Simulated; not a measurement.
# CrSb2F6, r2SCAN: a self-consistent calculation at fixed positions

Program: an electronic-structure code (development build), plane waves with its own PAW datasets. The cell is a known structure type with other elements put in, then strained and with its atoms displaced. It was generated, and needn't be a real material.

## Input

Lengths are in Å, energies in eV and positions fractional. Keys for the starting density, mixing and convergence are left out.

```yaml
crystal:
  lattice:
    - [-0.001667, 3.960041, 3.959308]
    - [3.96036, -0.001744, 3.959385]
    - [3.962097, 3.961856, -0.003481]
  atoms:
    - { symbol: Cr, position: [0.996952, 0.99685, 0.001089] }
    - { symbol: Sb, position: [0.258885, 0.245378, 0.24312] }
    - { symbol: Sb, position: [0.754284, 0.748631, 0.740137] }
    - { symbol: F, position: [0.796984, 0.198472, 0.19964] }
    - { symbol: F, position: [0.203092, 0.796921, 0.198593] }
    - { symbol: F, position: [0.207526, 0.796321, 0.790127] }
    - { symbol: F, position: [0.802518, 0.202274, 0.791495] }
    - { symbol: F, position: [0.199275, 0.20377, 0.802758] }
    - { symbol: F, position: [0.800091, 0.793564, 0.207742] }
kpoints:
  mp_grid: { grid: [4, 4, 4], shift: [0.0, 0.0, 0.5] }
magnetization:
  spin_polarized: false
scf:
  occupations: { method: fermi_dirac, width: 0.0203 }
  lower_state_search: "off"
hamiltonian:
  pseudopotentials: { kind: paw }
  xc: r2scan
basis:
  ecutwfc: 500
```

## Result

- Free energy: -21230.4703 eV per cell, -2358.9411 eV per atom (its zero depends on the PAW datasets)
- Energy extrapolated to zero smearing: -21230.4666 eV per cell
- Valence electrons: 86
- k-points at the start of the run: 32
- Spin: not polarised

Electrons near each atom are the smooth valence density's integral over a sphere (radii in Å: Cr 1.40, Sb 1.40, F 0.96). The spheres may overlap, only waves up to 11 Å⁻¹ are summed, and the values aren't ionic charges.

| Atom | Electrons |
|---|---|
| Cr 1 | 20.85 |
| Sb 2 | 12.73 |
| Sb 3 | 12.73 |
| F 4 | 6.93 |
| F 5 | 6.91 |
| F 6 | 6.88 |
| F 7 | 6.91 |
| F 8 | 6.89 |
| F 9 | 6.93 |

Long-wave Fourier components of the smooth valence density, as its integral over the cell times exp(-iG·r), in electrons:

| h k l | d, Å | Re | Im |
|---|---|---|---|
| 0 0 1 | 4.577 | 21.9 | 0.03 |
| 0 1 0 | 4.575 | 22.5 | 0.32 |
| 1 0 0 | 4.574 | 22.2 | 0.10 |
| 1 1 1 | 4.572 | 22.9 | 0.47 |
| 0 1 1 | 3.962 | 3.74 | -1.74 |
| 1 0 1 | 3.962 | 3.77 | -0.40 |
| 1 1 0 | 3.961 | 3.74 | 0.62 |
| 1 0 -1 | 2.803 | 18.4 | -1.73 |
| 0 1 -1 | 2.802 | 18.4 | -0.60 |
| 1 1 2 | 2.801 | 18.5 | 0.03 |
| 1 -1 0 | 2.801 | 18.6 | -0.63 |
| 1 2 1 | 2.800 | 18.6 | 1.15 |
| 2 1 1 | 2.800 | 18.8 | 0.66 |
| 0 1 2 | 2.390 | 6.33 | -0.51 |

This state isn't known to be the ground state.
